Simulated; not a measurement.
# Cu2C2O6, r2SCAN: a self-consistent calculation at fixed positions

Program: an electronic-structure code (development build), plane waves with its own PAW datasets. The cell is a known structure type with other elements put in, at an estimated volume. It was generated, and needn't be a real material.

## Input

Lengths are in Å, energies in eV and positions fractional. Keys for the starting density, mixing and convergence are left out.

```yaml
crystal:
  lattice:
    - [4.57151908, 0.0, 0.0]
    - [-2.28575954, 3.95905933, 0.0]
    - [-2.28575954, 1.31968678, 4.51458477]
  atoms:
    - { symbol: Cu, position: [0.0, 0.0, 0.0] }
    - { symbol: Cu, position: [0.5, 0.5, 0.5] }
    - { symbol: C, position: [0.25, 0.75, 0.75] }
    - { symbol: C, position: [0.75, 0.25, 0.25] }
    - { symbol: O, position: [0.53, 0.75, 0.75] }
    - { symbol: O, position: [0.25, 0.03, 0.75] }
    - { symbol: O, position: [0.97, 0.47, 0.75] }
    - { symbol: O, position: [0.47, 0.25, 0.25] }
    - { symbol: O, position: [0.75, 0.97, 0.25] }
    - { symbol: O, position: [0.03, 0.53, 0.25] }
kpoints:
  mp_grid: { grid: [5, 5, 4], shift: [0.5, 0.5, 0.0] }
magnetization:
  spin_polarized: false
scf:
  occupations: { method: fermi_dirac }
  lower_state_search: "off"
hamiltonian:
  pseudopotentials: { kind: paw }
  xc: r2scan
basis:
  ecutwfc: 500
```

## Result

- Free energy: -17172.0795 eV per cell, -1717.2079 eV per atom (its zero depends on the PAW datasets)
- Energy extrapolated to zero smearing: -17171.9813 eV per cell
- Valence electrons: 82
- k-points at the start of the run: 33
- Spin: not polarised

Electrons near each atom are the smooth valence density's integral over a sphere (radii in Å: Cu 1.40, C 1.06, O 0.95). The spheres may overlap, only waves up to 11 Å⁻¹ are summed, and the values aren't ionic charges.

| Atom | Electrons |
|---|---|
| Cu 1 | 19.02 |
| Cu 2 | 19.02 |
| C 3 | 6.05 |
| C 4 | 6.05 |
| O 5 | 6.04 |
| O 6 | 6.04 |
| O 7 | 6.04 |
| O 8 | 6.04 |
| O 9 | 6.04 |
| O 10 | 6.04 |

Long-wave Fourier components of the smooth valence density, as the integral over the cell of the density times exp(-iG·r), in electrons:

| h k l | d, Å | Re | Im |
|---|---|---|---|
| 1 0 -1 | 3.418 | 20.0 | 0.00 |
| 0 1 1 | 3.418 | 20.0 | 0.00 |
| 1 -1 0 | 3.418 | 20.0 | 0.00 |
| 0 1 -1 | 2.573 | 35.1 | 0.00 |
| 1 0 1 | 2.573 | 35.1 | 0.00 |
| 1 -1 -2 | 2.573 | 35.1 | 0.00 |
| 1 1 0 | 2.286 | 18.5 | 0.00 |
| 1 -2 -1 | 2.286 | 18.5 | 0.00 |
| 2 -1 -1 | 2.286 | 18.5 | 0.00 |
| 0 0 2 | 2.257 | 1.00 | 0.00 |
| 1 1 -1 | 2.039 | -14.6 | 0.00 |
| 1 1 1 | 2.039 | 14.6 | 0.00 |
| 2 -1 0 | 2.039 | -14.6 | 0.00 |
| 2 -1 -2 | 2.039 | 14.6 | 0.00 |

This state isn't known to be the ground state.
